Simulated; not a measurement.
# B2YSe3, PBE: a self-consistent calculation at fixed positions

Program: an electronic-structure code (development build), plane waves with its own PAW datasets. The cell is a known structure type with other elements put in, at an estimated volume. It was generated, and needn't be a real material.

## Input

Lengths are in Å, energies in eV and positions fractional. Keys for the starting density, mixing and convergence are left out.

```yaml
crystal:
  lattice:
    - [3.083695, 5.335156, 0.0]
    - [3.083695, -5.335156, 0.0]
    - [0.023332, 0.0, -3.518467]
  atoms:
    - { symbol: B, position: [0.332, 0.668, 0.0] }
    - { symbol: B, position: [0.668, 0.332, 0.0] }
    - { symbol: "Y", position: [0.0, 0.0, 0.0] }
    - { symbol: Se, position: [0.5, 0.0, 0.5] }
    - { symbol: Se, position: [0.0, 0.5, 0.5] }
    - { symbol: Se, position: [0.5, 0.5, 0.5] }
kpoints:
  mp_grid: { grid: [4, 4, 5], shift: [0.5, 0.5, 0.0] }
magnetization:
  spin_polarized: false
scf:
  occupations: { method: fermi_dirac }
  lower_state_search: "off"
hamiltonian:
  pseudopotentials: { kind: paw }
  xc: pbe
basis:
  ecutwfc: 420
```

## Result

- Free energy: -20563.7009 eV per cell, -3427.2835 eV per atom (its zero depends on the PAW datasets)
- Energy extrapolated to zero smearing: -20563.6468 eV per cell
- Valence electrons: 65
- k-points at the start of the run: 26
- Spin: not polarised

Electrons near each atom are the smooth valence density's integral over a sphere (radii in Å: B 1.15, Y 1.40, Se 1.40). The spheres may overlap, only waves up to 11 Å⁻¹ are summed, and the values aren't ionic charges.

| Atom | Electrons |
|---|---|
| B 1 | 2.29 |
| B 2 | 2.29 |
| Y 3 | 8.61 |
| Se 4 | 14.96 |
| Se 5 | 14.96 |
| Se 6 | 14.95 |

Long-wave Fourier components of the smooth valence density, as its integral over the cell times exp(-iG·r), in electrons:

| h k l | d, Å | Re | Im |
|---|---|---|---|
| 0 1 0 | 5.340 | -8.03 | 0.00 |
| 1 0 0 | 5.340 | -8.03 | 0.00 |
| 1 -1 0 | 5.335 | -8.11 | 0.00 |
| 0 0 1 | 3.518 | -26.6 | 0.00 |
| 1 1 0 | 3.084 | -3.07 | 0.00 |
| 1 -2 0 | 3.081 | -3.07 | 0.00 |
| 2 -1 0 | 3.081 | -3.07 | 0.00 |
| 0 1 1 | 2.946 | 14.4 | 0.00 |
| 1 0 1 | 2.946 | 14.4 | 0.00 |
| 1 -1 1 | 2.937 | 14.3 | 0.00 |
| 1 -1 -1 | 2.937 | 14.3 | 0.00 |
| 0 1 -1 | 2.930 | 14.3 | 0.00 |
| 1 0 -1 | 2.930 | 14.3 | 0.00 |
| 0 2 0 | 2.670 | 33.5 | 0.00 |

This state isn't known to be the ground state.
